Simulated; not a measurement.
# Te2Cu3O6Br2, revPBE: a self-consistent calculation at fixed positions

Program: an electronic-structure code (development build), plane waves with its own PAW datasets. The cell is a slab in vacuum. It was generated, and needn't be a real material.

## Input

Lengths are in Å, energies in eV and positions fractional. Keys for the starting density, mixing and convergence are left out.

```yaml
crystal:
  lattice:
    - [10.677653, 0.0, 0.0]
    - [-0.885354, 5.445557, 0.0]
    - [0.0, 0.0, 20.45839367]
  atoms:
    - { symbol: Te, position: [0.084166, 0.871715, 0.58452261] }
    - { symbol: Te, position: [0.287124, 0.615678, 0.43945745] }
    - { symbol: Cu, position: [0.808986, 0.966486, 0.49980682], spin: 1.0 }
    - { symbol: Cu, position: [0.571746, 0.567494, 0.51982123], spin: 1.0 }
    - { symbol: O, position: [0.694956, 0.132705, 0.44211913] }
    - { symbol: O, position: [0.45063, 0.702543, 0.4610804] }
    - { symbol: O, position: [0.669032, 0.412799, 0.57527644] }
    - { symbol: O, position: [0.894845, 0.772114, 0.56163153] }
    - { symbol: Cu, position: [0.507953, 0.046246, 0.41547739], spin: 1.0 }
    - { symbol: O, position: [0.637506, 0.884566, 0.55908513] }
    - { symbol: O, position: [0.746103, 0.647617, 0.46340324] }
    - { symbol: Br, position: [0.988447, 0.291254, 0.4765839] }
    - { symbol: Br, position: [0.357045, 0.267271, 0.53744037] }
kpoints:
  mp_grid: { grid: [2, 4, 1], shift: [0.5, 0.5, 0.0] }
magnetization:
  spin_polarized: true
scf:
  occupations: { method: fermi_dirac }
hamiltonian:
  pseudopotentials: { kind: paw }
  xc: revpbe
efield:
  axis: 3
  dipole_correction: true
basis:
  ecutwfc: 420
```

## Result

- Free energy: -42827.6981 eV per cell, -3294.4383 eV per atom (its zero depends on the PAW datasets)
- Energy extrapolated to zero smearing: -42827.5188 eV per cell
- Valence electrons: 139
- k-points at the start of the run: 4
- Spin: collinear
- Total spin moment of the cell: about 5.1 μB

Electrons near each atom are the smooth valence density's integral over a sphere (radii in Å: Te 1.40, Cu 1.40, O 0.95, Br 1.40). The spheres may overlap, only waves up to 11 Å⁻¹ are summed, and the values aren't ionic charges. The spin moments are the program's own, from other spheres that don't overlap.

| Atom | Electrons | Spin moment, μB |
|---|---|---|
| Te 1 | 13.84 | -0.20 |
| Te 2 | 14.32 | 0.00 |
| Cu 3 | 18.70 | 0.59 |
| Cu 4 | 18.88 | 0.64 |
| O 5 | 5.35 | 0.81 |
| O 6 | 5.76 | 0.07 |
| O 7 | 5.25 | 1.18 |
| O 8 | 5.46 | -0.10 |
| Cu 9 | 18.08 | 0.12 |
| O 10 | 5.31 | 1.07 |
| O 11 | 5.31 | 1.05 |
| Br 12 | 6.00 | 0.02 |
| Br 13 | 6.00 | 0.01 |

Long-wave Fourier components of the smooth valence density, as its integral over the cell times exp(-iG·r), in electrons:

| h k l | d, Å | Re | Im |
|---|---|---|---|
| 0 0 1 | 20.458 | -129 | -2.24 |
| 1 0 0 | 10.539 | -26.0 | 22.4 |
| 0 0 2 | 10.229 | 102 | 4.18 |
| 1 0 1 | 9.369 | 21.0 | -8.63 |
| 1 0 -1 | 9.369 | 27.5 | -36.8 |
| 1 0 2 | 7.340 | -13.0 | 0.24 |
| 1 0 -2 | 7.340 | -25.6 | 46.9 |
| 0 0 3 | 6.819 | -66.2 | -5.40 |
| 1 0 3 | 5.725 | 3.63 | 0.62 |
| 1 0 -3 | 5.725 | 20.7 | -48.8 |
| 0 1 0 | 5.446 | 13.9 | 25.1 |
| 2 0 0 | 5.270 | 6.14 | -8.43 |
| 0 1 1 | 5.262 | -16.9 | -26.1 |
| 0 1 -1 | 5.262 | -5.63 | -20.9 |

This state isn't known to be the ground state.
